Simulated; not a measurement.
# YPd2Sb, a composed functional: a self-consistent calculation at fixed positions

Program: an electronic-structure code (development build), plane waves with its own PAW datasets. The cell is a known structure type with other elements put in, at an estimated volume. It was generated, and needn't be a real material.

## Input

Lengths are in Å, energies in eV and positions fractional. Keys for the starting density, mixing and convergence are left out.

```yaml
crystal:
  lattice:
    - [0.0, 3.449825, 3.449825]
    - [3.449825, 0.0, 3.449825]
    - [3.449825, 3.449825, 0.0]
  atoms:
    - { symbol: "Y", position: [0.5, 0.5, 0.5] }
    - { symbol: Pd, position: [0.25, 0.25, 0.25] }
    - { symbol: Pd, position: [0.75, 0.75, 0.75] }
    - { symbol: Sb, position: [0.0, 0.0, 0.0] }
kpoints:
  mp_grid: { grid: [3, 3, 3], shift: [0, 0, 0] }
magnetization:
  spin_polarized: false
scf:
  occupations: { method: fermi_dirac }
hamiltonian:
  pseudopotentials: { kind: paw }
  xc:
    exchange: pbe
    correlation: pbe
    exx: { coeff: 0.123, omega: 0.243 }
basis:
  ecutwfc: 420
```

## Result

The hybrid ran on the mesh above. Its free energy and density were then corrected to a 5×5×5 mesh, by adding the change that a PBE run showed between the two meshes.

- Free energy: -24288.2321 eV per cell, -6072.0580 eV per atom (its zero depends on the PAW datasets)
- Valence electrons: 62
- k-points at the start of the run: 4
- Spin: not polarised

Electrons near each atom are the smooth valence density's integral over a sphere (radii in Å: Y 1.40, Pd 1.40, Sb 1.40). The spheres may overlap, only waves up to 11 Å⁻¹ are summed, and the values aren't ionic charges.

| Atom | Electrons |
|---|---|
| Y 1 | 8.86 |
| Pd 2 | 17.29 |
| Pd 3 | 17.29 |
| Sb 4 | 13.07 |

Long-wave Fourier components of the smooth valence density, as its integral over the cell times exp(-iG·r), in electrons:

| h k l | d, Å | Re | Im |
|---|---|---|---|
| 0 0 1 | 3.983 | 3.95 | 0.00 |
| 0 1 0 | 3.983 | 3.95 | 0.00 |
| 1 0 0 | 3.983 | 3.95 | 0.00 |
| 1 1 1 | 3.983 | 3.95 | 0.00 |
| 0 1 1 | 3.450 | -9.96 | 0.00 |
| 1 0 1 | 3.450 | -9.96 | 0.00 |
| 1 1 0 | 3.450 | -9.96 | 0.00 |
| 0 1 -1 | 2.439 | 30.5 | 0.00 |
| 1 0 -1 | 2.439 | 30.5 | 0.00 |
| 1 1 2 | 2.439 | 30.5 | 0.00 |
| 1 2 1 | 2.439 | 30.5 | 0.00 |
| 1 -1 0 | 2.439 | 30.5 | 0.00 |
| 2 1 1 | 2.439 | 30.5 | 0.00 |
| 0 1 2 | 2.080 | 3.06 | 0.00 |

This state isn't known to be the ground state.
